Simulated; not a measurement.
# GaHGeCaGd5Lu5, PBE: a self-consistent calculation at fixed positions

Program: an electronic-structure code (development build), plane waves with its own PAW datasets. The cell is a stack of two films. It was generated, and needn't be a real material.

## Input

Lengths are in Å, energies in eV and positions fractional. Keys for the starting density, mixing and convergence are left out.

```yaml
crystal:
  lattice:
    - [4.11925, 0.007254, 0.059506]
    - [2.053341, -3.595508, 0.027294]
    - [0.321834, 0.015358, 22.181187]
  atoms:
    - { symbol: Ga, position: [0.316941, 0.11408, 0.169629] }
    - { symbol: H, position: [0.428218, 0.045817, 0.029715] }
    - { symbol: Ge, position: [0.914389, 0.795014, 0.150453] }
    - { symbol: Ca, position: [0.700723, 0.405464, 0.053994] }
    - { symbol: Gd, position: [0.940155, 0.212108, 0.249755] }
    - { symbol: Gd, position: [0.269228, 0.546741, 0.39661] }
    - { symbol: Gd, position: [0.663999, 0.823408, 0.563744] }
    - { symbol: Gd, position: [0.058795, 0.203447, 0.699915] }
    - { symbol: Gd, position: [0.288475, 0.587788, 0.864766] }
    - { symbol: Lu, position: [0.592574, 0.858365, 0.311504] }
    - { symbol: Lu, position: [0.980934, 0.188813, 0.476098] }
    - { symbol: Lu, position: [0.253882, 0.586556, 0.625901] }
    - { symbol: Lu, position: [0.58068, 0.925558, 0.791737] }
    - { symbol: Lu, position: [0.973357, 0.257193, 0.939136] }
kpoints:
  mp_grid: { grid: [5, 5, 1], shift: [0.5, 0.0, 0.0] }
magnetization:
  spin_polarized: false
scf:
  occupations: { method: fermi_dirac }
  lower_state_search: "off"
hamiltonian:
  pseudopotentials: { kind: paw }
  xc: pbe
basis:
  ecutwfc: 420
```

## Result

- Free energy: -130188.6360 eV per cell, -9299.1883 eV per atom (its zero depends on the PAW datasets)
- Energy extrapolated to zero smearing: -130186.7813 eV per cell
- Valence electrons: 253
- k-points at the start of the run: 13
- Spin: not polarised

Electrons near each atom are the smooth valence density's integral over a sphere (radii in Å: Ga 1.40, H 0.66, Ge 1.40, Ca 1.40, Gd 1.40, Lu 1.40). The spheres may overlap, only waves up to 11 Å⁻¹ are summed, and the values aren't ionic charges.

| Atom | Electrons |
|---|---|
| Ga 1 | 12.75 |
| H 2 | 0.60 |
| Ge 3 | 13.26 |
| Ca 4 | 8.52 |
| Gd 5 | 16.44 |
| Gd 6 | 16.10 |
| Gd 7 | 16.26 |
| Gd 8 | 16.14 |
| Gd 9 | 16.24 |
| Lu 10 | 23.26 |
| Lu 11 | 23.04 |
| Lu 12 | 23.41 |
| Lu 13 | 23.10 |
| Lu 14 | 23.00 |

Long-wave Fourier components of the smooth valence density, as its integral over the cell times exp(-iG·r), in electrons:

| h k l | d, Å | Re | Im |
|---|---|---|---|
| 0 0 1 | 22.174 | -21.5 | 6.80 |
| 0 0 2 | 11.087 | -17.4 | 9.93 |
| 0 0 3 | 7.391 | -9.10 | 24.7 |
| 0 0 4 | 5.544 | -12.3 | 6.25 |
| 0 0 5 | 4.435 | -1.46 | 3.15 |
| 0 0 6 | 3.696 | 7.29 | 40.0 |
| 0 1 0 | 3.599 | 14.7 | -6.04 |
| 1 0 0 | 3.580 | 19.0 | -5.24 |
| 1 1 0 | 3.569 | -15.4 | -25.5 |
| 0 1 -1 | 3.553 | 4.54 | -2.93 |
| 0 1 1 | 3.552 | -2.36 | -29.2 |
| 1 0 1 | 3.548 | 20.7 | 5.32 |
| 1 1 1 | 3.537 | -8.19 | -3.54 |
| 1 0 -1 | 3.520 | -14.7 | 15.0 |

This state isn't known to be the ground state.
